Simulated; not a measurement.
# Na2Au4, a composed functional: a self-consistent calculation at fixed positions

Program: an electronic-structure code (development build), plane waves with its own PAW datasets. The cell is disordered. It was generated, and needn't be a real material.

## Input

Lengths are in Å, energies in eV and positions fractional. Keys for the starting density, mixing and convergence are left out.

```yaml
crystal:
  lattice:
    - [4.539146, 0.442218, 0.178285]
    - [0.163242, 4.209789, 1.04192]
    - [-0.623652, -0.372892, 6.645914]
  atoms:
    - { symbol: Na, position: [0.555266, 0.10035, 0.643627] }
    - { symbol: Na, position: [0.103616, 0.159889, 0.276592] }
    - { symbol: Au, position: [0.562308, 0.621805, 0.31176] }
    - { symbol: Au, position: [0.607852, 0.512426, 0.930952] }
    - { symbol: Au, position: [0.10139, 0.923449, 0.901988] }
    - { symbol: Au, position: [0.021149, 0.574066, 0.6156] }
kpoints:
  mp_grid: { grid: [4, 4, 3], shift: [0.5, 0.0, 0.0] }
magnetization:
  spin_polarized: false
scf:
  occupations: { method: gaussian, width: 0.1479 }
  lower_state_search: "off"
hamiltonian:
  pseudopotentials: { kind: paw }
  xc: { exchange: { pbe: 0.39, b88: 0.61 }, correlation: lyp }
basis:
  ecutwfc: 420
```

## Result

- Free energy: -55618.6988 eV per cell, -9269.7831 eV per atom (its zero depends on the PAW datasets)
- Energy extrapolated to zero smearing: -55618.6857 eV per cell
- Valence electrons: 94
- k-points at the start of the run: 24
- Spin: not polarised

Electrons near each atom are the smooth valence density's integral over a sphere (radii in Å: Na 1.40, Au 1.40). The spheres may overlap, only waves up to 11 Å⁻¹ are summed, and the values aren't ionic charges.

| Atom | Electrons |
|---|---|
| Na 1 | 8.45 |
| Na 2 | 8.33 |
| Au 3 | 17.81 |
| Au 4 | 17.81 |
| Au 5 | 17.82 |
| Au 6 | 17.81 |

Long-wave Fourier components of the smooth valence density, as its integral over the cell times exp(-iG·r), in electrons:

| h k l | d, Å | Re | Im |
|---|---|---|---|
| 0 0 1 | 6.550 | 3.73 | 10.9 |
| 1 0 0 | 4.502 | 0.28 | 2.27 |
| 0 1 0 | 4.217 | -15.4 | 14.1 |
| 0 1 1 | 3.902 | 4.47 | 4.72 |
| 1 0 -1 | 3.871 | -3.98 | -12.4 |
| 1 0 1 | 3.568 | -1.89 | 11.0 |
| 1 1 0 | 3.346 | 12.1 | -16.4 |
| 0 0 2 | 3.275 | -3.24 | 13.4 |
| 0 1 -1 | 3.272 | 7.55 | -1.36 |
| 1 1 1 | 3.091 | 4.50 | -15.2 |
| 1 1 -1 | 2.880 | 44.3 | -8.74 |
| 0 1 2 | 2.866 | -11.9 | 4.58 |
| 1 -1 0 | 2.865 | 13.9 | -15.6 |
| 1 -1 -1 | 2.824 | 0.86 | 8.80 |

This state isn't known to be the ground state.
